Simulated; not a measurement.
# Ho3LaBi2, r2SCAN: a self-consistent calculation at fixed positions

Program: an electronic-structure code (development build), plane waves with its own PAW datasets. The cell is a known structure type with other elements put in, then strained and with its atoms displaced. It was generated, and needn't be a real material.

## Input

Lengths are in Å, energies in eV and positions fractional. Keys for the starting density, mixing and convergence are left out.

```yaml
crystal:
  lattice:
    - [5.222067, -0.011759, -0.003575]
    - [-2.621217, 4.503799, 0.019917]
    - [-0.005736, 0.033591, 8.259807]
  atoms:
    - { symbol: Ho, position: [0.349618, 0.679238, 0.642742] }
    - { symbol: Ho, position: [0.664557, 0.316345, 0.359533] }
    - { symbol: Ho, position: [0.997158, 0.003954, 0.498668] }
    - { symbol: La, position: [0.008483, 0.002083, 0.000481] }
    - { symbol: Bi, position: [0.346829, 0.676063, 0.255142] }
    - { symbol: Bi, position: [0.660953, 0.328392, 0.750059] }
kpoints:
  mp_grid: { grid: [4, 4, 2], shift: [0.0, 0.0, 0.5] }
magnetization:
  spin_polarized: false
scf:
  occupations: { method: gaussian, width: 0.1902 }
  lower_state_search: standard
hamiltonian:
  pseudopotentials: { kind: paw }
  xc: r2scan
basis:
  ecutwfc: 500
```

## Result

- Free energy: -65073.9453 eV per cell, -10845.6575 eV per atom (its zero depends on the PAW datasets)
- Energy extrapolated to zero smearing: -65073.5581 eV per cell
- Valence electrons: 104
- k-points at the start of the run: 16
- Spin: not polarised

Electrons near each atom are the smooth valence density's integral over a sphere (radii in Å: Ho 1.40, La 1.40, Bi 1.40). The spheres may overlap, only waves up to 11 Å⁻¹ are summed, and the values aren't ionic charges.

| Atom | Electrons |
|---|---|
| Ho 1 | 19.03 |
| Ho 2 | 19.04 |
| Ho 3 | 19.03 |
| La 4 | 8.09 |
| Bi 5 | 13.01 |
| Bi 6 | 13.01 |

Long-wave Fourier components of the smooth valence density, as its integral over the cell times exp(-iG·r), in electrons:

| h k l | d, Å | Re | Im |
|---|---|---|---|
| 0 0 1 | 8.260 | -35.2 | -0.01 |
| 1 -1 0 | 4.525 | -5.24 | 1.63 |
| 1 0 0 | 4.507 | -7.33 | 1.08 |
| 0 1 0 | 4.498 | -0.84 | -0.56 |
| 0 0 2 | 4.130 | -5.35 | 1.02 |
| 1 -1 -1 | 3.977 | 3.72 | -2.50 |
| 0 1 1 | 3.964 | -5.91 | -0.48 |
| 1 0 1 | 3.961 | 4.63 | -1.71 |
| 1 -1 1 | 3.960 | -2.32 | -0.88 |
| 1 0 -1 | 3.952 | -2.46 | -0.23 |
| 0 1 -1 | 3.937 | 2.66 | 1.08 |
| 1 -1 -2 | 3.058 | 6.18 | 1.30 |
| 0 1 2 | 3.054 | 51.5 | -0.52 |
| 1 0 2 | 3.049 | 7.62 | 0.86 |

This state isn't known to be the ground state.
